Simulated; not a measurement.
# Hf2Lu4S8, PBEsol: a self-consistent calculation at fixed positions

Program: an electronic-structure code (development build), plane waves with its own PAW datasets. The cell is a known structure type with other elements put in, then strained and with its atoms displaced. It was generated, and needn't be a real material.

## Input

Lengths are in Å, energies in eV and positions fractional. Keys for the starting density, mixing and convergence are left out.

```yaml
crystal:
  lattice:
    - [0.042622, 5.526243, 5.493724]
    - [5.545261, -0.036831, 5.573178]
    - [5.488452, 5.548887, 0.019978]
  atoms:
    - { symbol: Hf, position: [0.989249, 0.003812, 0.999959] }
    - { symbol: Hf, position: [0.252099, 0.244472, 0.255481] }
    - { symbol: Lu, position: [0.6259, 0.625797, 0.617826] }
    - { symbol: Lu, position: [0.129386, 0.629075, 0.621368] }
    - { symbol: Lu, position: [0.626444, 0.624554, 0.122229] }
    - { symbol: Lu, position: [0.63189, 0.11445, 0.619749] }
    - { symbol: S, position: [0.375329, 0.377784, 0.363613] }
    - { symbol: S, position: [0.366465, 0.878263, 0.871554] }
    - { symbol: S, position: [0.370203, 0.379737, 0.87381] }
    - { symbol: S, position: [0.880469, 0.367417, 0.868458] }
    - { symbol: S, position: [0.876514, 0.37648, 0.373581] }
    - { symbol: S, position: [0.88639, 0.879921, 0.869254] }
    - { symbol: S, position: [0.38306, 0.87658, 0.376531] }
    - { symbol: S, position: [0.872883, 0.872526, 0.368799] }
kpoints:
  mp_grid: { grid: [3, 3, 3], shift: [0.5, 0.5, 0.5] }
magnetization:
  spin_polarized: false
scf:
  occupations: { method: fermi_dirac, width: 0.0402 }
  lower_state_search: "off"
hamiltonian:
  pseudopotentials: { kind: paw }
  xc: pbesol
basis:
  ecutwfc: 420
```

## Result

- Free energy: -96742.5245 eV per cell, -6910.1803 eV per atom (its zero depends on the PAW datasets)
- Energy extrapolated to zero smearing: -96742.5055 eV per cell
- Valence electrons: 200
- k-points at the start of the run: 14
- Spin: not polarised

Electrons near each atom are the smooth valence density's integral over a sphere (radii in Å: Hf 1.40, Lu 1.40, S 1.32). The spheres may overlap, only waves up to 11 Å⁻¹ are summed, and the values aren't ionic charges.

| Atom | Electrons |
|---|---|
| Hf 1 | 24.34 |
| Hf 2 | 24.23 |
| Lu 3 | 22.86 |
| Lu 4 | 22.83 |
| Lu 5 | 22.81 |
| Lu 6 | 22.80 |
| S 7 | 5.48 |
| S 8 | 5.44 |
| S 9 | 5.42 |
| S 10 | 5.46 |
| S 11 | 5.47 |
| S 12 | 5.51 |
| S 13 | 5.48 |
| S 14 | 5.50 |

Long-wave Fourier components of the smooth valence density, as its integral over the cell times exp(-iG·r), in electrons:

| h k l | d, Å | Re | Im |
|---|---|---|---|
| 0 1 0 | 6.446 | -6.13 | 9.39 |
| 1 1 1 | 6.390 | -6.83 | -6.17 |
| 0 0 1 | 6.358 | -10.6 | 7.19 |
| 1 0 0 | 6.324 | -7.88 | 10.1 |
| 1 0 1 | 5.556 | 1.44 | 2.61 |
| 1 1 0 | 5.522 | 0.57 | 0.44 |
| 0 1 1 | 5.495 | -1.59 | -0.63 |
| 0 1 -1 | 3.938 | 40.0 | -2.04 |
| 1 2 1 | 3.931 | 40.2 | -2.52 |
| 1 -1 0 | 3.912 | 40.0 | 3.13 |
| 1 1 2 | 3.902 | 39.9 | -1.06 |
| 2 1 1 | 3.896 | 39.9 | 2.63 |
| 1 0 -1 | 3.861 | 39.7 | -0.38 |
| 1 -1 1 | 3.363 | 41.9 | -44.1 |

This state isn't known to be the ground state.
